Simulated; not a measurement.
# Tl2, PBE with spin-orbit coupling: a self-consistent calculation at fixed positions

Program: an electronic-structure code (development build), plane waves with its own PAW datasets. The cell matches entry 1540304 of the Crystallography Open Database, at 1.049 times its volume per atom.

## Input

Lengths are in Å, energies in eV and positions fractional. Keys for the starting density, mixing and convergence are left out.

```yaml
crystal:
  lattice:
    - [3.50495177, 0.0, 0.0]
    - [-1.75247589, 3.03537602, 0.0]
    - [0.0, 0.0, 5.60217201]
  atoms:
    - { symbol: Tl, position: [0.3333, 0.6667, 0.25] }
    - { symbol: Tl, position: [0.6666, 0.3333, 0.75] }
kpoints:
  mp_grid: { grid: [6, 6, 3], shift: [0.0, 0.0, 0.0] }
magnetization:
  noncollinear: true
  spin_orbit: true
scf:
  occupations: { method: fermi_dirac, width: 0.0526 }
hamiltonian:
  pseudopotentials: { kind: paw_fr }
  xc: pbe
basis:
  ecutwfc: 420
```

## Result

- Free energy: -22959.8973 eV per cell, -11479.9486 eV per atom (its zero depends on the PAW datasets)
- Energy extrapolated to zero smearing: -22959.8885 eV per cell
- Valence electrons: 26
- k-points at the start of the run: 26
- Spin: spinor wavefunctions, with every site's spin moment under 0.01 μB

Electrons near each atom are the smooth valence density's integral over a sphere (radii in Å: Tl 1.40). The spheres may overlap, only waves up to 11 Å⁻¹ are summed, and the values aren't ionic charges.

| Atom | Electrons |
|---|---|
| Tl 1 | 11.25 |
| Tl 2 | 11.25 |

Long-wave Fourier components of the smooth valence density, as its integral over the cell times exp(-iG·r), in electrons:

| h k l | d, Å | Re | Im |
|---|---|---|---|
| 1 0 0 | 3.035 | -6.98 | 0.00 |
| 1 -1 0 | 3.035 | -6.98 | 0.00 |
| 0 1 0 | 3.035 | -6.97 | 0.00 |
| 0 0 2 | 2.801 | -12.8 | 0.00 |
| 1 0 1 | 2.669 | -10.4 | 0.00 |
| 1 0 -1 | 2.669 | 10.4 | 0.00 |
| 1 -1 1 | 2.669 | 10.4 | 0.00 |
| 1 -1 -1 | 2.669 | -10.4 | 0.00 |
| 0 1 1 | 2.669 | 10.4 | 0.00 |
| 0 1 -1 | 2.669 | -10.4 | 0.00 |
| 1 0 2 | 2.058 | 4.02 | 0.00 |
| 1 0 -2 | 2.058 | 4.02 | 0.00 |
| 1 -1 2 | 2.058 | 4.02 | 0.00 |
| 1 -1 -2 | 2.058 | 4.02 | 0.00 |

This state isn't known to be the ground state.
